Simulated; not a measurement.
# RuNb, a composed functional: a self-consistent calculation at fixed positions

Program: an electronic-structure code (development build), plane waves with its own PAW datasets. The cell is strained, with displaced atoms. It was generated, and needn't be a real material.

## Input

Lengths are in Å, energies in eV and positions fractional. Keys for the starting density, mixing and convergence are left out.

```yaml
crystal:
  lattice:
    - [3.032613, -0.000138, 0.000244]
    - [-0.000138, 3.033845, -0.000685]
    - [0.000273, -0.000765, 3.386097]
  atoms:
    - { symbol: Ru, position: [0.505678, 0.493118, 0.507661] }
    - { symbol: Nb, position: [0.961345, 0.001928, 0.995403] }
kpoints:
  mp_grid: { grid: [6, 6, 5], shift: [0.0, 0.0, 0.5] }
magnetization:
  spin_polarized: false
scf:
  occupations: { method: gaussian, width: 0.0485 }
  lower_state_search: "off"
hamiltonian:
  pseudopotentials: { kind: paw }
  xc: { exchange: { rpbe: 0.89, slater: 0.11 }, correlation: lyp }
basis:
  ecutwfc: 420
```

## Result

- Free energy: -10403.4022 eV per cell, -5201.7011 eV per atom (its zero depends on the PAW datasets)
- Energy extrapolated to zero smearing: -10403.4004 eV per cell
- Valence electrons: 29
- k-points at the start of the run: 92
- Spin: not polarised

Electrons near each atom are the smooth valence density's integral over a sphere (radii in Å: Ru 1.40, Nb 1.40). The spheres may overlap, only waves up to 11 Å⁻¹ are summed, and the values aren't ionic charges.

| Atom | Electrons |
|---|---|
| Ru 1 | 15.42 |
| Nb 2 | 11.55 |

Long-wave Fourier components of the smooth valence density, as its integral over the cell times exp(-iG·r), in electrons:

| h k l | d, Å | Re | Im |
|---|---|---|---|
| 0 0 1 | 3.386 | -3.01 | 0.75 |
| 0 1 0 | 3.034 | -2.91 | -0.51 |
| 1 0 0 | 3.033 | -3.12 | 2.04 |
| 0 1 -1 | 2.260 | 11.5 | 0.45 |
| 1 0 1 | 2.259 | 11.3 | 0.65 |
| 0 1 1 | 2.259 | 11.5 | 0.04 |
| 1 0 -1 | 2.259 | 11.4 | 1.06 |
| 1 -1 0 | 2.145 | 10.5 | 0.54 |
| 1 1 0 | 2.145 | 10.5 | 1.00 |
| 1 -1 1 | 1.812 | -1.84 | 1.44 |
| 1 1 -1 | 1.812 | -1.81 | 0.34 |
| 1 1 1 | 1.812 | -1.85 | 0.96 |
| 1 -1 -1 | 1.812 | -1.84 | 0.81 |
| 0 0 2 | 1.693 | 6.63 | -0.25 |

This state isn't known to be the ground state.
